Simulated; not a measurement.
# Ni5Ho, LDA: a self-consistent calculation at fixed positions

Program: an electronic-structure code (development build), plane waves with its own PAW datasets. The cell is a known structure type with other elements put in, at an estimated volume. It was generated, and needn't be a real material.

## Input

Lengths are in Å, energies in eV and positions fractional. Keys for the starting density, mixing and convergence are left out.

```yaml
crystal:
  lattice:
    - [2.46144, 4.263336, 0.0]
    - [-2.46144, 4.263336, 0.0]
    - [0.0, 0.0, 4.008992]
  atoms:
    - { symbol: Ni, position: [0.5, 0.5, 0.5], spin: 2.6 }
    - { symbol: Ni, position: [0.5, 0.0, 0.5], spin: 2.6 }
    - { symbol: Ni, position: [0.0, 0.5, 0.5], spin: 2.6 }
    - { symbol: Ho, position: [0.0, 0.0, 0.0], spin: 5.2 }
    - { symbol: Ni, position: [0.3333, 0.3334, 0.0], spin: 2.6 }
    - { symbol: Ni, position: [0.6666, 0.6667, 0.0], spin: 2.6 }
kpoints:
  mp_grid: { grid: [4, 4, 5], shift: [0.0, 0.0, 0.0] }
magnetization:
  spin_polarized: true
  magnetic_field: 7.25
scf:
  occupations: { method: fermi_dirac }
hamiltonian:
  pseudopotentials: { kind: paw }
  xc: lda
basis:
  ecutwfc: 420
```

## Result

- Free energy: -39967.7257 eV per cell, -6661.2876 eV per atom (its zero depends on the PAW datasets)
- Energy extrapolated to zero smearing: -39967.4063 eV per cell
- Valence electrons: 111
- k-points at the start of the run: 21
- Spin: collinear
- Total spin moment of the cell: about 5.4 μB

Electrons near each atom are the smooth valence density's integral over a sphere (radii in Å: Ni 1.38, Ho 1.40). The spheres may overlap, only waves up to 11 Å⁻¹ are summed, and the values aren't ionic charges. The spin moments are the program's own, from other spheres that don't overlap.

| Atom | Electrons | Spin moment, μB |
|---|---|---|
| Ni 1 | 17.84 | 0.39 |
| Ni 2 | 17.84 | 0.39 |
| Ni 3 | 17.84 | 0.39 |
| Ho 4 | 18.90 | 3.65 |
| Ni 5 | 17.84 | 0.37 |
| Ni 6 | 17.84 | 0.37 |

Long-wave Fourier components of the smooth valence density, as its integral over the cell times exp(-iG·r), in electrons:

| h k l | d, Å | Re | Im |
|---|---|---|---|
| 0 1 0 | 4.263 | -14.7 | 0.00 |
| 1 0 0 | 4.263 | -14.7 | 0.00 |
| 1 1 0 | 4.263 | -14.7 | 0.00 |
| 0 0 1 | 4.009 | 0.74 | 0.00 |
| 0 1 1 | 2.921 | 13.2 | 0.00 |
| 0 1 -1 | 2.921 | 13.2 | 0.00 |
| 1 0 1 | 2.921 | 13.2 | 0.00 |
| 1 0 -1 | 2.921 | 13.2 | 0.00 |
| 1 1 1 | 2.921 | 13.2 | 0.00 |
| 1 1 -1 | 2.921 | 13.2 | 0.00 |
| 1 -1 0 | 2.461 | 23.6 | 0.02 |
| 1 2 0 | 2.461 | 23.6 | -0.01 |
| 2 1 0 | 2.461 | 23.6 | 0.01 |
| 0 2 0 | 2.132 | 31.9 | 0.01 |

This state isn't known to be the ground state. An open f shell has many self-consistent states, and a run often ends in a higher one.
